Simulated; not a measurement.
# O4Br2Fe2Bi2Si, r2SCAN: a self-consistent calculation at fixed positions

Program: an electronic-structure code (development build), plane waves with its own PAW datasets. The cell is a crystal's, with a point defect. It was generated, and needn't be a real material.

## Input

Lengths are in Å, energies in eV and positions fractional. Keys for the starting density, mixing and convergence are left out.

```yaml
crystal:
  lattice:
    - [7.757494, -0.059186, 0.008006]
    - [-0.03229, 4.242574, -0.003242]
    - [-1.23188, 0.004796, 5.931897]
  atoms:
    - { symbol: O, position: [0.874017, 0.213121, 0.52276] }
    - { symbol: O, position: [0.145471, 0.7441, 0.452908] }
    - { symbol: O, position: [0.405878, 0.25553, 0.564826] }
    - { symbol: O, position: [0.585158, 0.715686, 0.434905] }
    - { symbol: Br, position: [0.815999, 0.743404, 0.048434] }
    - { symbol: Br, position: [0.177642, 0.230616, 0.992048] }
    - { symbol: Fe, position: [0.922385, 0.755283, 0.669191] }
    - { symbol: Fe, position: [0.086614, 0.246286, 0.307629] }
    - { symbol: Bi, position: [0.60093, 0.237389, 0.305265] }
    - { symbol: Bi, position: [0.375429, 0.691493, 0.657512] }
    - { symbol: Si, position: [0.284457, 0.764362, 0.215808] }
kpoints:
  mp_grid: { grid: [3, 4, 3], shift: [0.0, 0.5, 0.5] }
magnetization:
  spin_polarized: false
scf:
  occupations: { method: fermi_dirac, width: 0.0875 }
  lower_state_search: "off"
hamiltonian:
  pseudopotentials: { kind: paw }
  xc: r2scan
basis:
  ecutwfc: 500
```

## Result

- Free energy: -42281.5377 eV per cell, -3843.7762 eV per atom (its zero depends on the PAW datasets)
- Energy extrapolated to zero smearing: -42281.4176 eV per cell
- Valence electrons: 104
- k-points at the start of the run: 18
- Spin: not polarised

Electrons near each atom are the smooth valence density's integral over a sphere (radii in Å: O 0.95, Br 1.40, Fe 1.40, Bi 1.40, Si 1.40). The spheres may overlap, only waves up to 11 Å⁻¹ are summed, and the values aren't ionic charges.

| Atom | Electrons |
|---|---|
| O 1 | 5.55 |
| O 2 | 5.76 |
| O 3 | 5.73 |
| O 4 | 5.66 |
| Br 5 | 6.09 |
| Br 6 | 6.37 |
| Fe 7 | 14.98 |
| Fe 8 | 15.51 |
| Bi 9 | 12.65 |
| Bi 10 | 13.16 |
| Si 11 | 3.39 |

Long-wave Fourier components of the smooth valence density, as its integral over the cell times exp(-iG·r), in electrons:

| h k l | d, Å | Re | Im |
|---|---|---|---|
| 1 0 0 | 7.596 | 8.34 | -5.88 |
| 0 0 1 | 5.933 | -32.7 | -7.10 |
| 1 0 -1 | 5.216 | 2.64 | 0.33 |
| 1 0 1 | 4.275 | 2.29 | 2.27 |
| 0 1 0 | 4.242 | -1.85 | 1.35 |
| 2 0 0 | 3.798 | 12.2 | 0.86 |
| 1 -1 0 | 3.728 | 8.32 | 2.05 |
| 1 1 0 | 3.680 | 0.23 | 3.33 |
| 2 0 -1 | 3.541 | 25.2 | -4.15 |
| 0 1 -1 | 3.453 | 30.7 | 0.02 |
| 0 1 1 | 3.448 | -27.3 | -5.42 |
| 1 -1 -1 | 3.306 | -2.15 | -4.45 |
| 1 1 -1 | 3.276 | 1.06 | -4.97 |
| 1 -1 1 | 3.026 | 11.3 | 0.44 |

This state isn't known to be the ground state.
